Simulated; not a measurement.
# HoNi2K, r2SCAN: a self-consistent calculation at fixed positions

Program: an electronic-structure code (development build), plane waves with its own PAW datasets. The cell is a known structure type with other elements put in, at an estimated volume. It was generated, and needn't be a real material.

## Input

Lengths are in Å, energies in eV and positions fractional. Keys for the starting density, mixing and convergence are left out.

```yaml
crystal:
  lattice:
    - [1.82825, 3.166618, 0.0]
    - [-1.82825, 3.166618, 0.0]
    - [0.0, -2.111079, 6.896965]
  atoms:
    - { symbol: Ho, position: [0.5, 0.5, 0.5] }
    - { symbol: Ni, position: [0.2309, 0.2309, 0.6927] }
    - { symbol: Ni, position: [0.7691, 0.7691, 0.3073] }
    - { symbol: K, position: [0.0, 0.0, 0.0] }
kpoints:
  mp_grid: { grid: [6, 6, 3], shift: [0.0, 0.0, 0.0] }
magnetization:
  spin_polarized: false
scf:
  occupations: { method: fermi_dirac }
  lower_state_search: standard
hamiltonian:
  pseudopotentials: { kind: paw }
  xc: r2scan
basis:
  ecutwfc: 500
```

## Result

- Free energy: -24558.1171 eV per cell, -6139.5293 eV per atom (its zero depends on the PAW datasets)
- Energy extrapolated to zero smearing: -24557.9411 eV per cell
- Valence electrons: 66
- k-points at the start of the run: 34
- Spin: not polarised

Electrons near each atom are the smooth valence density's integral over a sphere (radii in Å: Ho 1.40, Ni 1.38, K 1.40). The spheres may overlap, only waves up to 11 Å⁻¹ are summed, and the values aren't ionic charges.

| Atom | Electrons |
|---|---|
| Ho 1 | 19.41 |
| Ni 2 | 17.66 |
| Ni 3 | 17.66 |
| K 4 | 7.99 |

Long-wave Fourier components of the smooth valence density, as its integral over the cell times exp(-iG·r), in electrons:

| h k l | d, Å | Re | Im |
|---|---|---|---|
| 0 0 1 | 6.897 | -23.2 | 0.00 |
| 0 0 2 | 3.449 | -1.48 | 0.00 |
| 1 0 0 | 3.130 | -5.31 | 0.00 |
| 0 1 0 | 3.130 | -5.31 | 0.00 |
| 1 1 -1 | 3.130 | -5.31 | 0.00 |
| 1 0 -1 | 3.028 | -7.95 | 0.00 |
| 0 1 -1 | 3.028 | -7.95 | 0.00 |
| 1 1 0 | 3.028 | -7.95 | 0.00 |
| 1 0 1 | 2.701 | 40.0 | 0.00 |
| 0 1 1 | 2.701 | 40.0 | 0.00 |
| 1 1 -2 | 2.701 | 40.0 | 0.00 |
| 1 0 -2 | 2.515 | 6.49 | 0.00 |
| 0 1 -2 | 2.515 | 6.49 | 0.00 |
| 1 1 1 | 2.515 | 6.48 | 0.00 |

This state isn't known to be the ground state.
